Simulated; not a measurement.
# ClIr, PBE with spin-orbit coupling: a self-consistent calculation at fixed positions

Program: an electronic-structure code (development build), plane waves with its own PAW datasets. The cell is a known structure type with other elements put in, at an estimated volume. It was generated, and needn't be a real material.

## Input

Lengths are in Å, energies in eV and positions fractional. Keys for the starting density, mixing and convergence are left out.

```yaml
crystal:
  lattice:
    - [0.0, 2.758516, 2.758516]
    - [2.758516, 0.0, 2.758516]
    - [2.758516, 2.758516, 0.0]
  atoms:
    - { symbol: Cl, position: [0.0, 0.0, 0.0] }
    - { symbol: Ir, position: [0.25, 0.25, 0.25] }
kpoints:
  mp_grid: { grid: [6, 6, 6], shift: [0.0, 0.0, 0.0] }
magnetization:
  noncollinear: true
  spin_orbit: true
scf:
  occupations: { method: fermi_dirac, width: 0.0178 }
hamiltonian:
  pseudopotentials: { kind: paw_fr }
  xc: pbe
basis:
  ecutwfc: 420
```

## Result

- Free energy: -13044.0918 eV per cell, -6522.0459 eV per atom (its zero depends on the PAW datasets)
- Energy extrapolated to zero smearing: -13044.0893 eV per cell
- Valence electrons: 24
- k-points at the start of the run: 16
- Spin: spinor wavefunctions, with every site's spin moment under 0.01 μB

Electrons near each atom are the smooth valence density's integral over a sphere (radii in Å: Cl 1.28, Ir 1.40). The spheres may overlap, only waves up to 11 Å⁻¹ are summed, and the values aren't ionic charges.

| Atom | Electrons |
|---|---|
| Cl 1 | 6.45 |
| Ir 2 | 15.85 |

Long-wave Fourier components of the smooth valence density, as its integral over the cell times exp(-iG·r), in electrons:

| h k l | d, Å | Re | Im |
|---|---|---|---|
| 0 0 1 | 3.185 | 3.64 | -10.5 |
| 0 1 0 | 3.185 | 3.64 | -10.5 |
| 1 0 0 | 3.185 | 3.64 | -10.5 |
| 1 1 1 | 3.185 | 3.64 | 10.5 |
| 0 1 1 | 2.759 | -6.14 | 0.00 |
| 1 0 1 | 2.759 | -6.14 | 0.00 |
| 1 1 0 | 2.759 | -6.14 | 0.00 |
| 1 2 1 | 1.951 | 6.76 | 0.00 |
| 2 1 1 | 1.951 | 6.76 | 0.00 |
| 0 1 -1 | 1.951 | 6.76 | 0.00 |
| 1 0 -1 | 1.951 | 6.76 | 0.00 |
| 1 1 2 | 1.951 | 6.76 | 0.00 |
| 1 -1 0 | 1.951 | 6.76 | 0.00 |
| 0 1 2 | 1.663 | 0.55 | 3.88 |

This state isn't known to be the ground state.
